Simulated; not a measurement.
# P3Ag3Ca3, PBE: a self-consistent calculation at fixed positions

Program: an electronic-structure code (development build), plane waves with its own PAW datasets. The cell is strained, with displaced atoms. It was generated, and needn't be a real material.

## Input

Lengths are in Å, energies in eV and positions fractional. Keys for the starting density, mixing and convergence are left out.

```yaml
crystal:
  lattice:
    - [7.227141, 0.004205, -0.082991]
    - [-3.609929, 6.103663, 0.054257]
    - [-0.04917, 0.008731, 4.384797]
  atoms:
    - { symbol: P, position: [0.33713, 0.664655, 0.004701] }
    - { symbol: P, position: [0.664864, 0.335176, 0.996358] }
    - { symbol: Ag, position: [0.24703, 0.992448, 0.001593] }
    - { symbol: Ag, position: [0.745977, 0.745341, 0.003984] }
    - { symbol: Ag, position: [0.00921, 0.254531, 0.999976] }
    - { symbol: Ca, position: [0.58416, 0.990685, 0.486722] }
    - { symbol: Ca, position: [0.407763, 0.408199, 0.51213] }
    - { symbol: Ca, position: [0.006817, 0.590794, 0.494038] }
    - { symbol: P, position: [0.998542, 0.98898, 0.508579] }
kpoints:
  mp_grid: { grid: [3, 3, 4], shift: [0.5, 0.0, 0.5] }
magnetization:
  spin_polarized: false
scf:
  occupations: { method: fermi_dirac }
  lower_state_search: "off"
hamiltonian:
  pseudopotentials: { kind: paw }
  xc: pbe
basis:
  ecutwfc: 420
```

## Result

- Free energy: -30496.0962 eV per cell, -3388.4551 eV per atom (its zero depends on the PAW datasets)
- Energy extrapolated to zero smearing: -30496.0957 eV per cell
- Valence electrons: 102
- k-points at the start of the run: 18
- Spin: not polarised

Electrons near each atom are the smooth valence density's integral over a sphere (radii in Å: P 1.39, Ag 1.40, Ca 1.40). The spheres may overlap, only waves up to 11 Å⁻¹ are summed, and the values aren't ionic charges.

| Atom | Electrons |
|---|---|
| P 1 | 4.45 |
| P 2 | 4.40 |
| Ag 3 | 18.03 |
| Ag 4 | 18.05 |
| Ag 5 | 18.02 |
| Ca 6 | 8.43 |
| Ca 7 | 8.44 |
| Ca 8 | 8.44 |
| P 9 | 4.38 |

Long-wave Fourier components of the smooth valence density, as the integral over the cell of the density times exp(-iG·r), in electrons:

| h k l | d, Å | Re | Im |
|---|---|---|---|
| 1 0 0 | 6.222 | 11.0 | -1.64 |
| 1 -1 0 | 6.215 | 11.5 | 0.14 |
| 0 1 0 | 6.106 | 10.2 | 1.51 |
| 0 0 1 | 4.384 | 28.1 | -0.72 |
| 1 -1 -1 | 3.619 | 13.5 | -1.16 |
| 1 0 -1 | 3.614 | 12.7 | -0.25 |
| 2 -1 0 | 3.613 | -13.8 | 15.9 |
| 0 1 1 | 3.568 | 13.5 | -0.59 |
| 1 0 1 | 3.555 | 13.9 | -0.31 |
| 0 1 -1 | 3.554 | 11.7 | 0.87 |
| 1 1 0 | 3.548 | -15.2 | -16.2 |
| 1 -1 1 | 3.546 | 13.8 | 0.72 |
| 1 -2 0 | 3.545 | -15.7 | -15.4 |
| 2 0 0 | 3.111 | -2.10 | -2.82 |

This state isn't known to be the ground state.
